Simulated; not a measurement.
# Ru4As4Sb4, PBE: a self-consistent calculation at fixed positions

Program: an electronic-structure code (development build), plane waves with its own PAW datasets. The cell is a known structure type with other elements put in, at an estimated volume. It was generated, and needn't be a real material.

## Input

Lengths are in Å, energies in eV and positions fractional. Keys for the starting density, mixing and convergence are left out.

```yaml
crystal:
  lattice:
    - [6.095125, 0.0, 0.0]
    - [0.0, 6.095125, 0.0]
    - [0.0, 0.0, 6.095125]
  atoms:
    - { symbol: Ru, position: [0.0001, 0.0001, 0.0001] }
    - { symbol: Ru, position: [0.4999, 0.9999, 0.5001] }
    - { symbol: Ru, position: [0.5001, 0.4999, 0.9999] }
    - { symbol: Ru, position: [0.9999, 0.5001, 0.4999] }
    - { symbol: As, position: [0.6208, 0.6208, 0.6208] }
    - { symbol: As, position: [0.8792, 0.3792, 0.1208] }
    - { symbol: As, position: [0.1208, 0.8792, 0.3792] }
    - { symbol: As, position: [0.3792, 0.1208, 0.8792] }
    - { symbol: Sb, position: [0.3789, 0.3789, 0.3789] }
    - { symbol: Sb, position: [0.1211, 0.6211, 0.8789] }
    - { symbol: Sb, position: [0.8789, 0.1211, 0.6211] }
    - { symbol: Sb, position: [0.6211, 0.8789, 0.1211] }
kpoints:
  mp_grid: { grid: [3, 3, 3], shift: [0.0, 0.0, 0.0] }
magnetization:
  spin_polarized: false
scf:
  occupations: { method: fermi_dirac }
  lower_state_search: "off"
hamiltonian:
  pseudopotentials: { kind: paw }
  xc: pbe
basis:
  ecutwfc: 420
```

## Result

- Free energy: -68875.6161 eV per cell, -5739.6347 eV per atom (its zero depends on the PAW datasets)
- Energy extrapolated to zero smearing: -68875.4317 eV per cell
- Valence electrons: 184
- k-points at the start of the run: 4
- Spin: not polarised

Electrons near each atom are the smooth valence density's integral over a sphere (radii in Å: Ru 1.40, As 1.40, Sb 1.40). The spheres may overlap, only waves up to 11 Å⁻¹ are summed, and the values aren't ionic charges.

| Atom | Electrons |
|---|---|
| Ru 1 | 15.50 |
| Ru 2 | 15.50 |
| Ru 3 | 15.50 |
| Ru 4 | 15.50 |
| As 5 | 14.20 |
| As 6 | 14.20 |
| As 7 | 14.20 |
| As 8 | 14.20 |
| Sb 9 | 13.37 |
| Sb 10 | 13.37 |
| Sb 11 | 13.37 |
| Sb 12 | 13.37 |

Long-wave Fourier components of the smooth valence density, as its integral over the cell times exp(-iG·r), in electrons:

| h k l | d, Å | Re | Im |
|---|---|---|---|
| 0 1 1 | 4.310 | 0.00 | -1.66 |
| 0 1 -1 | 4.310 | 0.00 | -1.66 |
| 1 0 1 | 4.310 | 0.00 | -1.66 |
| 1 0 -1 | 4.310 | 0.00 | 1.66 |
| 1 1 0 | 4.310 | 0.00 | -1.66 |
| 1 -1 0 | 4.310 | 0.00 | -1.66 |
| 1 1 1 | 3.519 | 12.1 | -1.30 |
| 1 1 -1 | 3.519 | 12.1 | 1.30 |
| 1 -1 1 | 3.519 | 12.1 | 1.30 |
| 1 -1 -1 | 3.519 | 12.1 | -1.30 |
| 0 0 2 | 3.048 | 43.3 | 0.00 |
| 0 2 0 | 3.048 | 43.3 | 0.00 |
| 2 0 0 | 3.048 | 43.3 | 0.00 |
| 0 1 2 | 2.726 | 0.00 | 3.68 |

This state isn't known to be the ground state.
